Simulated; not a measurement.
# Yb4Ge4Ir2, PBE: a self-consistent calculation at fixed positions

Program: an electronic-structure code (development build), plane waves with its own PAW datasets. The cell is strained, with displaced atoms. It was generated, and needn't be a real material.

## Input

Lengths are in Å, energies in eV and positions fractional. Keys for the starting density, mixing and convergence are left out.

```yaml
crystal:
  lattice:
    - [-0.035315, 4.176969, 0.030092]
    - [5.111646, -2.131379, -0.07843]
    - [-0.506786, 2.029268, -8.778494]
  atoms:
    - { symbol: Yb, position: [0.198772, 0.263028, 0.88473] }
    - { symbol: Yb, position: [0.820059, 0.731968, 0.114816] }
    - { symbol: Ge, position: [0.362015, 0.273626, 0.538549] }
    - { symbol: Ge, position: [0.63793, 0.719771, 0.44344] }
    - { symbol: Ge, position: [0.467511, 0.84672, 0.895331] }
    - { symbol: Ge, position: [0.531292, 0.161219, 0.107558] }
    - { symbol: Ir, position: [0.271626, 0.885195, 0.337175] }
    - { symbol: Ir, position: [0.722777, 0.142458, 0.674259] }
    - { symbol: Yb, position: [0.972308, 0.67375, 0.665921] }
    - { symbol: Yb, position: [0.98682, 0.323406, 0.330549] }
kpoints:
  mp_grid: { grid: [5, 4, 2], shift: [0.0, 0.0, 0.0] }
magnetization:
  spin_polarized: false
scf:
  occupations: { method: fermi_dirac }
  lower_state_search: "off"
hamiltonian:
  pseudopotentials: { kind: paw }
  xc: pbe
basis:
  ecutwfc: 420
```

## Result

- Free energy: -96236.9121 eV per cell, -9623.6912 eV per atom (its zero depends on the PAW datasets)
- Energy extrapolated to zero smearing: -96236.6537 eV per cell
- Valence electrons: 186
- k-points at the start of the run: 22
- Spin: not polarised

Electrons near each atom are the smooth valence density's integral over a sphere (radii in Å: Yb 1.40, Ge 1.40, Ir 1.40). The spheres may overlap, only waves up to 11 Å⁻¹ are summed, and the values aren't ionic charges.

| Atom | Electrons |
|---|---|
| Yb 1 | 22.18 |
| Yb 2 | 22.16 |
| Ge 3 | 13.41 |
| Ge 4 | 13.40 |
| Ge 5 | 13.31 |
| Ge 6 | 13.31 |
| Ir 7 | 16.27 |
| Ir 8 | 16.21 |
| Yb 9 | 22.22 |
| Yb 10 | 22.23 |

Long-wave Fourier components of the smooth valence density, as its integral over the cell times exp(-iG·r), in electrons:

| h k l | d, Å | Re | Im |
|---|---|---|---|
| 0 0 1 | 8.798 | -8.42 | -1.27 |
| 0 1 0 | 5.089 | 5.92 | -2.35 |
| 0 1 -1 | 4.490 | 3.97 | 0.57 |
| 0 0 2 | 4.399 | -4.49 | 2.63 |
| 0 1 1 | 4.325 | 17.4 | -0.12 |
| 1 -1 1 | 3.799 | 11.3 | 2.71 |
| 1 -1 0 | 3.793 | 1.17 | -7.21 |
| 1 0 0 | 3.775 | 11.3 | 3.80 |
| 1 0 1 | 3.729 | -1.37 | -3.18 |
| 0 1 -2 | 3.402 | -20.2 | -1.21 |
| 0 1 2 | 3.259 | 19.2 | 3.78 |
| 1 0 -1 | 3.257 | -17.1 | -0.76 |
| 1 -1 2 | 3.245 | -20.5 | -0.67 |
| 1 -1 -1 | 3.236 | 10.3 | -0.57 |

This state isn't known to be the ground state.
